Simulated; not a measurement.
# Cs2Re6Se4, a composed functional: a self-consistent calculation at fixed positions

Program: an electronic-structure code (development build), plane waves with its own PAW datasets. The cell is a known structure type with other elements put in, then strained and with its atoms displaced. It was generated, and needn't be a real material.

## Input

Lengths are in Å, energies in eV and positions fractional. Keys for the starting density, mixing and convergence are left out.

```yaml
crystal:
  lattice:
    - [0.019978, 4.260212, -0.073357]
    - [8.034004, -2.092448, 0.059446]
    - [3.337937, 0.154451, -8.293372]
  atoms:
    - { symbol: Cs, position: [0.143085, 0.27128, 0.9642] }
    - { symbol: Cs, position: [0.839713, 0.718042, 0.06287] }
    - { symbol: Re, position: [0.509737, 0.129566, 0.373761] }
    - { symbol: Re, position: [0.404739, 0.815785, 0.631565] }
    - { symbol: Se, position: [0.439615, 0.030809, 0.761099] }
    - { symbol: Se, position: [0.479396, 0.986021, 0.205892] }
    - { symbol: Re, position: [0.102948, 0.138393, 0.552544] }
    - { symbol: Re, position: [0.978955, 0.883414, 0.390599] }
    - { symbol: Se, position: [0.120991, 0.361185, 0.3322] }
    - { symbol: Se, position: [0.811957, 0.562656, 0.704847] }
    - { symbol: Re, position: [0.631334, 0.383707, 0.557048] }
    - { symbol: Re, position: [0.378708, 0.642615, 0.434679] }
kpoints:
  mp_grid: { grid: [5, 3, 2], shift: [0.0, 0.5, 0.0] }
magnetization:
  spin_polarized: false
scf:
  occupations: { method: fermi_dirac }
  lower_state_search: "off"
hamiltonian:
  pseudopotentials: { kind: paw }
  xc: { exchange: { rpw86: 0.75, b88: 0.25 }, correlation: pbe }
basis:
  ecutwfc: 420
```

## Result

- Free energy: -99016.4966 eV per cell, -8251.3747 eV per atom (its zero depends on the PAW datasets)
- Energy extrapolated to zero smearing: -99016.3053 eV per cell
- Valence electrons: 172
- k-points at the start of the run: 16
- Spin: not polarised

Electrons near each atom are the smooth valence density's integral over a sphere (radii in Å: Cs 1.40, Re 1.40, Se 1.40). The spheres may overlap, only waves up to 11 Å⁻¹ are summed, and the values aren't ionic charges.

| Atom | Electrons |
|---|---|
| Cs 1 | 6.72 |
| Cs 2 | 6.71 |
| Re 3 | 14.08 |
| Re 4 | 13.55 |
| Se 5 | 15.30 |
| Se 6 | 15.58 |
| Re 7 | 14.15 |
| Re 8 | 13.63 |
| Se 9 | 15.50 |
| Se 10 | 15.19 |
| Re 11 | 13.67 |
| Re 12 | 13.56 |

Long-wave Fourier components of the smooth valence density, as its integral over the cell times exp(-iG·r), in electrons:

| h k l | d, Å | Re | Im |
|---|---|---|---|
| 0 0 1 | 8.299 | -60.2 | -3.93 |
| 0 1 0 | 7.471 | 18.6 | -4.54 |
| 0 1 1 | 6.988 | -4.11 | -6.69 |
| 0 1 -1 | 4.746 | 9.45 | 12.8 |
| 0 1 2 | 4.382 | -2.17 | -2.40 |
| 0 0 2 | 4.150 | -8.31 | 2.71 |
| 1 -1 0 | 4.099 | -14.1 | -12.8 |
| 1 0 0 | 4.091 | -20.3 | -13.0 |
| 0 2 1 | 4.007 | 15.8 | 5.67 |
| 1 0 1 | 3.882 | -5.40 | 2.58 |
| 1 -1 -1 | 3.780 | -24.1 | 3.21 |
| 0 2 0 | 3.735 | 12.9 | -1.97 |
| 1 -1 1 | 3.579 | 17.7 | -1.53 |
| 0 2 2 | 3.494 | -33.7 | -5.87 |

This state isn't known to be the ground state.
